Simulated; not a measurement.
# Th6Ge4, RPBE: a self-consistent calculation at fixed positions

Program: an electronic-structure code (development build), plane waves with its own PAW datasets. The cell is a known structure type with other elements put in, at an estimated volume, with no exact symmetry. It was generated, and needn't be a real material.

## Input

Lengths are in Å, energies in eV and positions fractional. Keys for the starting density, mixing and convergence are left out.

```yaml
crystal:
  lattice:
    - [7.87811797, 0.01375938, 0.0504774]
    - [0.01375938, 7.75282634, -0.0141918]
    - [0.02662629, -0.00748636, 4.2717765]
  atoms:
    - { symbol: Th, position: [0.00537, 0.998524, 0.009307] }
    - { symbol: Th, position: [0.519522, 0.464411, 0.993087] }
    - { symbol: Th, position: [0.173367, 0.685564, 0.519163] }
    - { symbol: Th, position: [0.326636, 0.179785, 0.460993] }
    - { symbol: Th, position: [0.803751, 0.288426, 0.522568] }
    - { symbol: Th, position: [0.672828, 0.797802, 0.562764] }
    - { symbol: Ge, position: [0.378397, 0.923452, 0.976832] }
    - { symbol: Ge, position: [0.09822, 0.376446, 0.007119] }
    - { symbol: Ge, position: [0.620148, 0.109271, 0.020742] }
    - { symbol: Ge, position: [0.900566, 0.627939, 0.975248] }
kpoints:
  mp_grid: { grid: [3, 3, 4], shift: [0.5, 0.0, 0.0] }
magnetization:
  spin_polarized: false
scf:
  occupations: { method: cold, width: 0.0309 }
  lower_state_search: "off"
hamiltonian:
  pseudopotentials: { kind: paw }
  xc: rpbe
basis:
  ecutwfc: 420
```

## Result

- Free energy: -96718.3481 eV per cell, -9671.8348 eV per atom (its zero depends on the PAW datasets)
- Energy extrapolated to zero smearing: -96718.3475 eV per cell
- Valence electrons: 128
- k-points at the start of the run: 19
- Spin: not polarised

Electrons near each atom are the smooth valence density's integral over a sphere (radii in Å: Th 1.40, Ge 1.40). The spheres may overlap, only waves up to 11 Å⁻¹ are summed, and the values aren't ionic charges.

| Atom | Electrons |
|---|---|
| Th 1 | 8.68 |
| Th 2 | 8.67 |
| Th 3 | 8.55 |
| Th 4 | 8.63 |
| Th 5 | 8.62 |
| Th 6 | 8.59 |
| Ge 7 | 13.24 |
| Ge 8 | 13.11 |
| Ge 9 | 13.36 |
| Ge 10 | 13.20 |

Long-wave Fourier components of the smooth valence density, as its integral over the cell times exp(-iG·r), in electrons:

| h k l | d, Å | Re | Im |
|---|---|---|---|
| 1 0 0 | 7.878 | 1.05 | 1.47 |
| 0 1 0 | 7.753 | 4.47 | -4.17 |
| 1 1 0 | 5.535 | -17.4 | 2.16 |
| 1 -1 0 | 5.516 | -17.6 | -6.56 |
| 0 0 1 | 4.271 | 33.1 | 4.06 |
| 2 0 0 | 3.939 | 5.22 | -2.99 |
| 0 2 0 | 3.876 | 1.57 | -1.82 |
| 1 0 1 | 3.775 | -0.07 | 0.85 |
| 0 1 -1 | 3.747 | 8.86 | -1.13 |
| 0 1 1 | 3.736 | -3.80 | -4.14 |
| 1 0 -1 | 3.735 | 5.10 | -0.14 |
| 2 1 0 | 3.517 | -15.1 | 3.52 |
| 2 -1 0 | 3.507 | 7.86 | 3.93 |
| 1 2 0 | 3.483 | 8.61 | -5.90 |

This state isn't known to be the ground state.
